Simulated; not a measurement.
# Be2Sb, PBE: a self-consistent calculation at fixed positions

Program: an electronic-structure code (development build), plane waves with its own PAW datasets. The cell is a known structure type with other elements put in, at an estimated volume. It was generated, and needn't be a real material.

## Input

Lengths are in Å, energies in eV and positions fractional. Keys for the starting density, mixing and convergence are left out.

```yaml
crystal:
  lattice:
    - [0.0, 2.744807, 2.744807]
    - [2.744807, 0.0, 2.744807]
    - [2.744807, 2.744807, 0.0]
  atoms:
    - { symbol: Be, position: [0.25, 0.25, 0.25] }
    - { symbol: Be, position: [0.75, 0.75, 0.75] }
    - { symbol: Sb, position: [0.0, 0.0, 0.0] }
kpoints:
  mp_grid: { grid: [6, 6, 6], shift: [0.0, 0.0, 0.0] }
magnetization:
  spin_polarized: false
scf:
  occupations: { method: fermi_dirac, width: 0.0102 }
  lower_state_search: "off"
hamiltonian:
  pseudopotentials: { kind: paw }
  xc: pbe
basis:
  ecutwfc: 420
```

## Result

- Free energy: -6667.4134 eV per cell, -2222.4711 eV per atom (its zero depends on the PAW datasets)
- Energy extrapolated to zero smearing: -6667.4130 eV per cell
- Valence electrons: 19
- k-points at the start of the run: 16
- Spin: not polarised

Electrons near each atom are the smooth valence density's integral over a sphere (radii in Å: Be 1.31, Sb 1.40). The spheres may overlap, only waves up to 11 Å⁻¹ are summed, and the values aren't ionic charges.

| Atom | Electrons |
|---|---|
| Be 1 | 2.17 |
| Be 2 | 2.17 |
| Sb 3 | 13.64 |

Long-wave Fourier components of the smooth valence density, as its integral over the cell times exp(-iG·r), in electrons:

| h k l | d, Å | Re | Im |
|---|---|---|---|
| 0 0 1 | 3.169 | 9.29 | 0.00 |
| 0 1 0 | 3.169 | 9.29 | 0.00 |
| 1 0 0 | 3.169 | 9.29 | 0.00 |
| 1 1 1 | 3.169 | 9.29 | 0.00 |
| 0 1 1 | 2.745 | 7.37 | 0.00 |
| 1 0 1 | 2.745 | 7.37 | 0.00 |
| 1 1 0 | 2.745 | 7.37 | 0.00 |
| 0 1 -1 | 1.941 | 5.65 | 0.00 |
| 1 0 -1 | 1.941 | 5.65 | 0.00 |
| 1 1 2 | 1.941 | 5.65 | 0.00 |
| 1 2 1 | 1.941 | 5.65 | 0.00 |
| 1 -1 0 | 1.941 | 5.65 | 0.00 |
| 2 1 1 | 1.941 | 5.65 | 0.00 |
| 0 1 2 | 1.655 | 4.48 | 0.00 |

This state isn't known to be the ground state.
